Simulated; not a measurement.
# Pt4Sb4Ca4, a composed functional: a self-consistent calculation at fixed positions

Program: an electronic-structure code (development build), plane waves with its own PAW datasets. The cell is a known structure type with other elements put in, at an estimated volume. It was generated, and needn't be a real material.

## Input

Lengths are in Å, energies in eV and positions fractional. Keys for the starting density, mixing and convergence are left out.

```yaml
crystal:
  lattice:
    - [7.340591, 0.0, 0.0]
    - [0.0, 4.525601, 0.0]
    - [0.0, 0.0, 7.816602]
  atoms:
    - { symbol: Pt, position: [0.7073, 0.25, 0.5897] }
    - { symbol: Pt, position: [0.7927, 0.75, 0.0897] }
    - { symbol: Pt, position: [0.2073, 0.25, 0.9103] }
    - { symbol: Pt, position: [0.2927, 0.75, 0.4103] }
    - { symbol: Sb, position: [0.4948, 0.25, 0.1921] }
    - { symbol: Sb, position: [0.0052, 0.75, 0.6921] }
    - { symbol: Sb, position: [0.9948, 0.25, 0.3079] }
    - { symbol: Sb, position: [0.5052, 0.75, 0.8079] }
    - { symbol: Ca, position: [0.8219, 0.25, 0.9212] }
    - { symbol: Ca, position: [0.6781, 0.75, 0.4212] }
    - { symbol: Ca, position: [0.3219, 0.25, 0.5788] }
    - { symbol: Ca, position: [0.1781, 0.75, 0.0788] }
kpoints:
  mp_grid: { grid: [3, 4, 3], shift: [0.0, 0.5, 0.5] }
magnetization:
  spin_polarized: false
scf:
  occupations: { method: fermi_dirac, width: 0.0633 }
  lower_state_search: "off"
hamiltonian:
  pseudopotentials: { kind: paw }
  xc: { exchange: pbe, correlation: lda }
basis:
  ecutwfc: 420
```

## Result

- Free energy: -83984.7415 eV per cell, -6998.7285 eV per atom (its zero depends on the PAW datasets)
- Energy extrapolated to zero smearing: -83984.6917 eV per cell
- Valence electrons: 172
- k-points at the start of the run: 8
- Spin: not polarised

Electrons near each atom are the smooth valence density's integral over a sphere (radii in Å: Pt 1.40, Sb 1.40, Ca 1.40). The spheres may overlap, only waves up to 11 Å⁻¹ are summed, and the values aren't ionic charges.

| Atom | Electrons |
|---|---|
| Pt 1 | 17.08 |
| Pt 2 | 17.08 |
| Pt 3 | 17.08 |
| Pt 4 | 17.08 |
| Sb 5 | 13.06 |
| Sb 6 | 13.06 |
| Sb 7 | 13.06 |
| Sb 8 | 13.06 |
| Ca 9 | 8.85 |
| Ca 10 | 8.85 |
| Ca 11 | 8.85 |
| Ca 12 | 8.85 |

Long-wave Fourier components of the smooth valence density, as its integral over the cell times exp(-iG·r), in electrons:

| h k l | d, Å | Re | Im |
|---|---|---|---|
| 1 0 1 | 5.351 | 8.54 | 0.00 |
| 1 0 -1 | 5.351 | 8.54 | 0.00 |
| 0 1 1 | 3.917 | 1.56 | 0.00 |
| 0 1 -1 | 3.917 | -1.56 | 0.00 |
| 0 0 2 | 3.908 | 6.03 | 0.00 |
| 2 0 0 | 3.670 | -19.3 | 0.00 |
| 1 1 1 | 3.455 | -20.5 | 0.00 |
| 1 1 -1 | 3.455 | -20.5 | 0.00 |
| 1 -1 1 | 3.455 | 20.5 | 0.00 |
| 1 -1 -1 | 3.455 | 20.5 | 0.00 |
| 1 0 2 | 3.450 | 23.0 | 0.00 |
| 1 0 -2 | 3.450 | -23.0 | 0.00 |
| 2 0 1 | 3.322 | 6.21 | 0.00 |
| 2 0 -1 | 3.322 | -6.21 | 0.00 |

This state isn't known to be the ground state.
